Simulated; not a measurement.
# Br4Be2, r2SCAN: a self-consistent calculation at fixed positions

Program: an electronic-structure code (development build), plane waves with its own PAW datasets. The cell is strained, with displaced atoms. It was generated, and needn't be a real material.

## Input

Lengths are in Å, energies in eV and positions fractional. Keys for the starting density, mixing and convergence are left out.

```yaml
crystal:
  lattice:
    - [0.015252, 0.004167, 5.779636]
    - [5.707448, -0.084951, 0.015323]
    - [2.766738, 5.36206, -2.878245]
  atoms:
    - { symbol: Br, position: [0.109423, 0.103589, 0.225662] }
    - { symbol: Br, position: [0.880559, 0.901199, 0.770353] }
    - { symbol: Br, position: [0.393551, 0.331052, 0.766943] }
    - { symbol: Br, position: [0.615086, 0.679087, 0.225449] }
    - { symbol: Be, position: [0.248844, 0.999322, 0.998585] }
    - { symbol: Be, position: [0.744575, 0.008279, 0.002304] }
kpoints:
  mp_grid: { grid: [4, 4, 4], shift: [0.0, 0.5, 0.5] }
magnetization:
  spin_polarized: false
scf:
  occupations: { method: fermi_dirac }
  lower_state_search: "off"
hamiltonian:
  pseudopotentials: { kind: paw }
  xc: r2scan
basis:
  ecutwfc: 500
```

## Result

- Free energy: -11364.8961 eV per cell, -1894.1494 eV per atom (its zero depends on the PAW datasets)
- Energy extrapolated to zero smearing: -11364.8961 eV per cell
- Valence electrons: 32
- k-points at the start of the run: 32
- Spin: not polarised

Electrons near each atom are the smooth valence density's integral over a sphere (radii in Å: Br 1.40, Be 1.31). The spheres may overlap, only waves up to 11 Å⁻¹ are summed, and the values aren't ionic charges.

| Atom | Electrons |
|---|---|
| Br 1 | 6.16 |
| Br 2 | 6.15 |
| Br 3 | 6.14 |
| Br 4 | 6.15 |
| Be 5 | 1.83 |
| Be 6 | 1.97 |

Long-wave Fourier components of the smooth valence density, as its integral over the cell times exp(-iG·r), in electrons:

| h k l | d, Å | Re | Im |
|---|---|---|---|
| 0 0 1 | 5.405 | 5.35 | 0.07 |
| 0 1 0 | 5.109 | 5.83 | -0.02 |
| 1 0 0 | 5.100 | -0.18 | 0.48 |
| 1 0 -1 | 5.093 | 0.19 | 0.55 |
| 0 1 1 | 4.985 | 5.71 | -0.11 |
| 1 1 0 | 4.071 | 0.02 | 0.17 |
| 1 -1 -1 | 4.050 | -0.46 | 0.12 |
| 1 1 -1 | 3.284 | 12.9 | -0.48 |
| 1 -1 0 | 3.276 | 12.7 | 0.35 |
| 1 1 1 | 3.221 | -12.5 | 0.07 |
| 1 -1 -2 | 3.207 | -12.4 | 0.16 |
| 0 1 -1 | 3.088 | -0.65 | 0.19 |
| 1 0 1 | 3.060 | -0.07 | -0.13 |
| 1 0 -2 | 3.055 | 0.17 | -0.24 |

This state isn't known to be the ground state.
